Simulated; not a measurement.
# Pb4Mg4Ba2, PBE: a self-consistent calculation at fixed positions

Program: an electronic-structure code (development build), plane waves with its own PAW datasets. The cell is disordered. It was generated, and needn't be a real material.

## Input

Lengths are in Å, energies in eV and positions fractional. Keys for the starting density, mixing and convergence are left out.

```yaml
crystal:
  lattice:
    - [6.864698, 0.023705, 0.540576]
    - [0.531626, 6.230949, -0.48927]
    - [-0.725891, 1.625381, 7.587706]
  atoms:
    - { symbol: Pb, position: [0.208915, 0.819976, 0.399494] }
    - { symbol: Pb, position: [0.352054, 0.634185, 0.802302] }
    - { symbol: Mg, position: [0.183801, 0.09277, 0.71701] }
    - { symbol: Mg, position: [0.301773, 0.449698, 0.172671] }
    - { symbol: Mg, position: [0.052406, 0.113008, 0.079434] }
    - { symbol: Mg, position: [0.65566, 0.269613, 0.926119] }
    - { symbol: Ba, position: [0.709161, 0.737338, 0.111536] }
    - { symbol: Ba, position: [0.731666, 0.926442, 0.610444] }
    - { symbol: Pb, position: [0.985997, 0.412859, 0.437444] }
    - { symbol: Pb, position: [0.546536, 0.460416, 0.494065] }
kpoints:
  mp_grid: { grid: [3, 3, 3], shift: [0.0, 0.5, 0.0] }
magnetization:
  spin_polarized: false
scf:
  occupations: { method: fermi_dirac }
  lower_state_search: "off"
hamiltonian:
  pseudopotentials: { kind: paw }
  xc: pbe
basis:
  ecutwfc: 420
```

## Result

- Free energy: -67219.7427 eV per cell, -6721.9743 eV per atom (its zero depends on the PAW datasets)
- Energy extrapolated to zero smearing: -67219.6484 eV per cell
- Valence electrons: 116
- k-points at the start of the run: 14
- Spin: not polarised

Electrons near each atom are the smooth valence density's integral over a sphere (radii in Å: Pb 1.40, Mg 1.40, Ba 1.40). The spheres may overlap, only waves up to 11 Å⁻¹ are summed, and the values aren't ionic charges.

| Atom | Electrons |
|---|---|
| Pb 1 | 12.08 |
| Pb 2 | 12.09 |
| Mg 3 | 8.80 |
| Mg 4 | 8.87 |
| Mg 5 | 8.82 |
| Mg 6 | 8.84 |
| Ba 7 | 7.40 |
| Ba 8 | 7.39 |
| Pb 9 | 12.08 |
| Pb 10 | 12.13 |

Long-wave Fourier components of the smooth valence density, as its integral over the cell times exp(-iG·r), in electrons:

| h k l | d, Å | Re | Im |
|---|---|---|---|
| 0 0 1 | 7.732 | -11.4 | -0.24 |
| 1 0 0 | 6.861 | -2.31 | -14.1 |
| 0 1 0 | 6.203 | -13.8 | -1.33 |
| 1 0 -1 | 5.199 | -2.38 | 14.7 |
| 0 1 1 | 5.163 | 9.40 | 1.63 |
| 1 0 1 | 5.066 | -5.34 | -8.09 |
| 1 1 0 | 4.807 | 24.6 | -8.08 |
| 0 1 -1 | 4.567 | 6.20 | -16.1 |
| 1 -1 0 | 4.419 | 10.5 | 8.92 |
| 1 1 1 | 4.234 | 3.23 | 12.9 |
| 1 -1 -1 | 4.025 | 9.76 | 8.50 |
| 1 1 -1 | 3.946 | -0.19 | -1.94 |
| 0 0 2 | 3.866 | 10.5 | 2.33 |
| 1 -1 1 | 3.673 | 9.11 | 6.96 |

This state isn't known to be the ground state.
